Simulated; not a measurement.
# Mg6Pt2, PBE: a self-consistent calculation at fixed positions

Program: an electronic-structure code (development build), plane waves with its own PAW datasets. The cell is strained, with displaced atoms. It was generated, and needn't be a real material.

## Input

Lengths are in Å, energies in eV and positions fractional. Keys for the starting density, mixing and convergence are left out.

```yaml
crystal:
  lattice:
    - [4.656111, -0.002966, -0.001356]
    - [-2.330624, 4.036699, -0.004569]
    - [-0.002465, -0.011016, 8.459241]
  atoms:
    - { symbol: Mg, position: [0.012663, 0.025927, 0.247253] }
    - { symbol: Mg, position: [0.947546, 0.947735, 0.747195] }
    - { symbol: Pt, position: [0.382703, 0.689865, 0.232647] }
    - { symbol: Pt, position: [0.584531, 0.276336, 0.774878] }
    - { symbol: Mg, position: [0.345851, 0.653992, 0.544319] }
    - { symbol: Mg, position: [0.730966, 0.277081, 0.072435] }
    - { symbol: Mg, position: [0.299088, 0.645249, 0.954215] }
    - { symbol: Mg, position: [0.628252, 0.273082, 0.375024] }
kpoints:
  mp_grid: { grid: [5, 5, 2], shift: [0.0, 0.5, 0.0] }
magnetization:
  spin_polarized: false
scf:
  occupations: { method: fermi_dirac }
  lower_state_search: "off"
hamiltonian:
  pseudopotentials: { kind: paw }
  xc: pbe
basis:
  ecutwfc: 420
```

## Result

- Free energy: -36591.5664 eV per cell, -4573.9458 eV per atom (its zero depends on the PAW datasets)
- Energy extrapolated to zero smearing: -36591.5095 eV per cell
- Valence electrons: 96
- k-points at the start of the run: 26
- Spin: not polarised

Electrons near each atom are the smooth valence density's integral over a sphere (radii in Å: Mg 1.40, Pt 1.40). The spheres may overlap, only waves up to 11 Å⁻¹ are summed, and the values aren't ionic charges.

| Atom | Electrons |
|---|---|
| Mg 1 | 9.19 |
| Mg 2 | 9.03 |
| Pt 3 | 17.15 |
| Pt 4 | 16.94 |
| Mg 5 | 8.90 |
| Mg 6 | 9.22 |
| Mg 7 | 9.18 |
| Mg 8 | 9.08 |

Long-wave Fourier components of the smooth valence density, as its integral over the cell times exp(-iG·r), in electrons:

| h k l | d, Å | Re | Im |
|---|---|---|---|
| 0 0 1 | 8.459 | 6.27 | -5.65 |
| 0 0 2 | 4.230 | -24.4 | 2.55 |
| 1 -1 0 | 4.035 | -13.7 | 6.14 |
| 0 1 0 | 4.035 | -3.68 | -2.40 |
| 1 0 0 | 4.031 | -19.7 | -0.78 |
| 0 1 -1 | 3.646 | -9.84 | -3.52 |
| 1 -1 1 | 3.643 | 9.19 | 5.53 |
| 1 0 -1 | 3.641 | 9.00 | 1.58 |
| 1 -1 -1 | 3.641 | -21.3 | -3.64 |
| 0 1 1 | 3.638 | 6.70 | -1.33 |
| 1 0 1 | 3.636 | -4.71 | 2.47 |
| 0 1 -2 | 2.923 | -22.7 | 5.01 |
| 1 -1 2 | 2.921 | -6.84 | 7.60 |
| 1 0 -2 | 2.921 | -0.85 | -1.27 |

This state isn't known to be the ground state.
